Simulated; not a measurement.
# PrRu2Ge2, PBEsol: a self-consistent calculation at fixed positions

Program: an electronic-structure code (development build), plane waves with its own PAW datasets. The cell is a known structure type with other elements put in, at an estimated volume. It was generated, and needn't be a real material.

## Input

Lengths are in Å, energies in eV and positions fractional. Keys for the starting density, mixing and convergence are left out.

```yaml
crystal:
  lattice:
    - [0.0, 4.291879, 0.0]
    - [4.291879, 0.0, 0.0]
    - [2.14594, 2.14594, -5.003277]
  atoms:
    - { symbol: Pr, position: [0.0, 0.0, 0.0] }
    - { symbol: Ru, position: [0.75, 0.25, 0.5] }
    - { symbol: Ru, position: [0.25, 0.75, 0.5] }
    - { symbol: Ge, position: [0.375, 0.375, 0.25] }
    - { symbol: Ge, position: [0.625, 0.625, 0.75] }
kpoints:
  mp_grid: { grid: [5, 5, 4], shift: [0.0, 0.0, 0.5] }
magnetization:
  spin_polarized: false
scf:
  occupations: { method: methfessel_paxton, width: 0.0681 }
  lower_state_search: "off"
hamiltonian:
  pseudopotentials: { kind: paw }
  xc: pbesol
basis:
  ecutwfc: 420
```

## Result

- Free energy: -26983.9636 eV per cell, -5396.7927 eV per atom (its zero depends on the PAW datasets)
- Energy extrapolated to zero smearing: -26983.9624 eV per cell
- Valence electrons: 73
- k-points at the start of the run: 30
- Spin: not polarised

Electrons near each atom are the smooth valence density's integral over a sphere (radii in Å: Pr 1.40, Ru 1.40, Ge 1.40). The spheres may overlap, only waves up to 11 Å⁻¹ are summed, and the values aren't ionic charges.

| Atom | Electrons |
|---|---|
| Pr 1 | 10.34 |
| Ru 2 | 15.27 |
| Ru 3 | 15.27 |
| Ge 4 | 13.40 |
| Ge 5 | 13.40 |

Long-wave Fourier components of the smooth valence density, as its integral over the cell times exp(-iG·r), in electrons:

| h k l | d, Å | Re | Im |
|---|---|---|---|
| 0 0 1 | 5.003 | -17.2 | 0.00 |
| 0 1 0 | 3.944 | -7.95 | 0.00 |
| 0 1 1 | 3.944 | -7.95 | 0.00 |
| 1 0 0 | 3.944 | -7.95 | 0.00 |
| 1 0 1 | 3.944 | -7.95 | 0.00 |
| 1 1 1 | 3.035 | 5.55 | 0.00 |
| 1 -1 0 | 3.035 | 5.55 | 0.00 |
| 0 1 2 | 2.634 | 17.1 | 0.00 |
| 0 1 -1 | 2.634 | 17.1 | 0.00 |
| 1 0 2 | 2.634 | 17.1 | 0.00 |
| 1 0 -1 | 2.634 | 17.1 | 0.00 |
| 1 1 0 | 2.595 | 20.9 | 0.00 |
| 1 -1 1 | 2.595 | 20.9 | 0.00 |
| 1 -1 -1 | 2.595 | 20.9 | 0.00 |

This state isn't known to be the ground state.
